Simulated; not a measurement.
# Y2Se2O2, PBE: a self-consistent calculation at fixed positions

Program: an electronic-structure code (development build), plane waves with its own PAW datasets. The cell is a known structure type with other elements put in, then strained and with its atoms displaced. It was generated, and needn't be a real material.

## Input

Lengths are in Å, energies in eV and positions fractional. Keys for the starting density, mixing and convergence are left out.

```yaml
crystal:
  lattice:
    - [3.909696, 0.054801, 0.046561]
    - [0.054801, 3.914718, 0.086002]
    - [0.08325, 0.153768, 7.207049]
  atoms:
    - { symbol: "Y", position: [0.342305, 0.239014, 0.178999] }
    - { symbol: "Y", position: [0.746747, 0.762301, 0.788711] }
    - { symbol: Se, position: [0.361646, 0.215406, 0.605191] }
    - { symbol: Se, position: [0.71966, 0.682637, 0.38705] }
    - { symbol: O, position: [0.737502, 0.207288, 0.969037] }
    - { symbol: O, position: [0.313896, 0.712966, 0.95712] }
kpoints:
  mp_grid: { grid: [5, 5, 3], shift: [0.0, 0.5, 0.5] }
magnetization:
  spin_polarized: false
scf:
  occupations: { method: fermi_dirac, width: 0.0254 }
  lower_state_search: "off"
hamiltonian:
  pseudopotentials: { kind: paw }
  xc: pbe
basis:
  ecutwfc: 420
```

## Result

- Free energy: -19777.3554 eV per cell, -3296.2259 eV per atom (its zero depends on the PAW datasets)
- Energy extrapolated to zero smearing: -19777.3493 eV per cell
- Valence electrons: 66
- k-points at the start of the run: 38
- Spin: not polarised

Electrons near each atom are the smooth valence density's integral over a sphere (radii in Å: Y 1.40, Se 1.40, O 0.95). The spheres may overlap, only waves up to 11 Å⁻¹ are summed, and the values aren't ionic charges.

| Atom | Electrons |
|---|---|
| Y 1 | 8.86 |
| Y 2 | 9.11 |
| Se 3 | 15.02 |
| Se 4 | 15.01 |
| O 5 | 5.65 |
| O 6 | 5.64 |

Long-wave Fourier components of the smooth valence density, as its integral over the cell times exp(-iG·r), in electrons:

| h k l | d, Å | Re | Im |
|---|---|---|---|
| 0 0 1 | 7.200 | -5.36 | 2.80 |
| 0 1 0 | 3.911 | -1.30 | -0.74 |
| 1 0 0 | 3.908 | -16.8 | 4.31 |
| 0 0 2 | 3.600 | 4.29 | 2.81 |
| 0 1 1 | 3.500 | 4.52 | 4.57 |
| 1 0 1 | 3.467 | 6.87 | -2.85 |
| 1 0 -1 | 3.403 | 1.04 | -0.96 |
| 0 1 -1 | 3.377 | -0.38 | -4.96 |
| 1 1 0 | 2.803 | -18.5 | 2.27 |
| 1 -1 0 | 2.727 | 16.8 | -9.44 |
| 0 1 2 | 2.707 | -25.4 | -8.91 |
| 1 0 2 | 2.678 | -23.6 | 3.80 |
| 1 1 1 | 2.654 | 13.2 | 3.32 |
| 1 0 -2 | 2.619 | 19.7 | -6.79 |

This state isn't known to be the ground state.
